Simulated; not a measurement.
# Au2Cl4Cs2Pd, r2SCAN +U: a self-consistent calculation at fixed positions

Program: an electronic-structure code (development build), plane waves with its own PAW datasets. The cell is a known structure type with other elements put in, then strained and with its atoms displaced. It was generated, and needn't be a real material.

## Input

Lengths are in Å, energies in eV and positions fractional. Keys for the starting density, mixing and convergence are left out.

```yaml
crystal:
  lattice:
    - [-3.956771, 3.91869, 4.185101]
    - [3.99692, -3.982863, 4.279624]
    - [3.921618, 3.94771, -4.243246]
  atoms:
    - { symbol: Au, position: [0.323306, 0.329134, 0.980089] }
    - { symbol: Au, position: [0.64122, 0.639125, 0.989416] }
    - { symbol: Cl, position: [0.219676, 0.248015, 0.461295] }
    - { symbol: Cl, position: [0.208587, 0.81309, 0.041274] }
    - { symbol: Cl, position: [0.770009, 0.791548, 0.602504] }
    - { symbol: Cl, position: [0.833279, 0.214881, 0.02217] }
    - { symbol: Cs, position: [0.750126, 0.226546, 0.471206] }
    - { symbol: Cs, position: [0.218086, 0.728518, 0.459832] }
    - { symbol: Pd, position: [0.048815, 0.029918, 0.037935] }
kpoints:
  mp_grid: { grid: [3, 3, 3], shift: [0.5, 0.5, 0.5] }
magnetization:
  spin_polarized: true
scf:
  occupations: { method: fermi_dirac }
hamiltonian:
  pseudopotentials: { kind: paw }
  xc: r2scan
  hubbard:
    projectors: all-electron-ortho-atomic
    sites: [{ species: Pd, l: d, u: 2.71, j: 0.95 }]
    double_counting: amf
basis:
  ecutwfc: 500
```

## Result

- Free energy: -49026.8757 eV per cell, -5447.4306 eV per atom (its zero depends on the PAW datasets)
- Energy extrapolated to zero smearing: -49026.8741 eV per cell
- Valence electrons: 102
- k-points at the start of the run: 14
- Spin: collinear, with every site's spin moment under 0.01 μB

Electrons near each atom are the smooth valence density's integral over a sphere (radii in Å: Au 1.40, Cl 1.28, Cs 1.40, Pd 1.40). The spheres may overlap, only waves up to 11 Å⁻¹ are summed, and the values aren't ionic charges.

| Atom | Electrons |
|---|---|
| Au 1 | 17.74 |
| Au 2 | 17.70 |
| Cl 3 | 6.21 |
| Cl 4 | 6.38 |
| Cl 5 | 6.18 |
| Cl 6 | 6.30 |
| Cs 7 | 6.69 |
| Cs 8 | 6.70 |
| Pd 9 | 17.54 |

Eigenvalues of the Hubbard occupation matrices (spin up; spin down):

- Pd 9 4d: 0.59 0.89 0.99 0.99 0.99; 0.59 0.89 0.99 0.99 0.99

Long-wave Fourier components of the smooth valence density, as its integral over the cell times exp(-iG·r), in electrons:

| h k l | d, Å | Re | Im |
|---|---|---|---|
| 0 1 0 | 5.809 | 2.08 | -5.29 |
| 0 1 -1 | 5.805 | 2.11 | 1.28 |
| 1 0 -1 | 5.756 | 4.39 | -0.18 |
| 1 0 0 | 5.719 | 4.65 | -7.08 |
| 1 -1 0 | 5.605 | 38.4 | 1.25 |
| 0 0 1 | 5.556 | 36.6 | -3.45 |
| 1 1 -1 | 4.232 | 12.8 | -4.25 |
| 1 -1 -1 | 3.959 | 35.9 | -7.17 |
| 1 -1 1 | 3.933 | 34.1 | 2.02 |
| 0 2 -1 | 3.406 | 12.3 | -2.73 |
| 1 1 -2 | 3.373 | 12.6 | -2.46 |
| 1 1 0 | 3.360 | 8.42 | -7.40 |
| 2 0 -1 | 3.350 | 11.3 | -3.55 |
| 1 -2 0 | 3.291 | -9.09 | 2.26 |

This state isn't known to be the ground state.
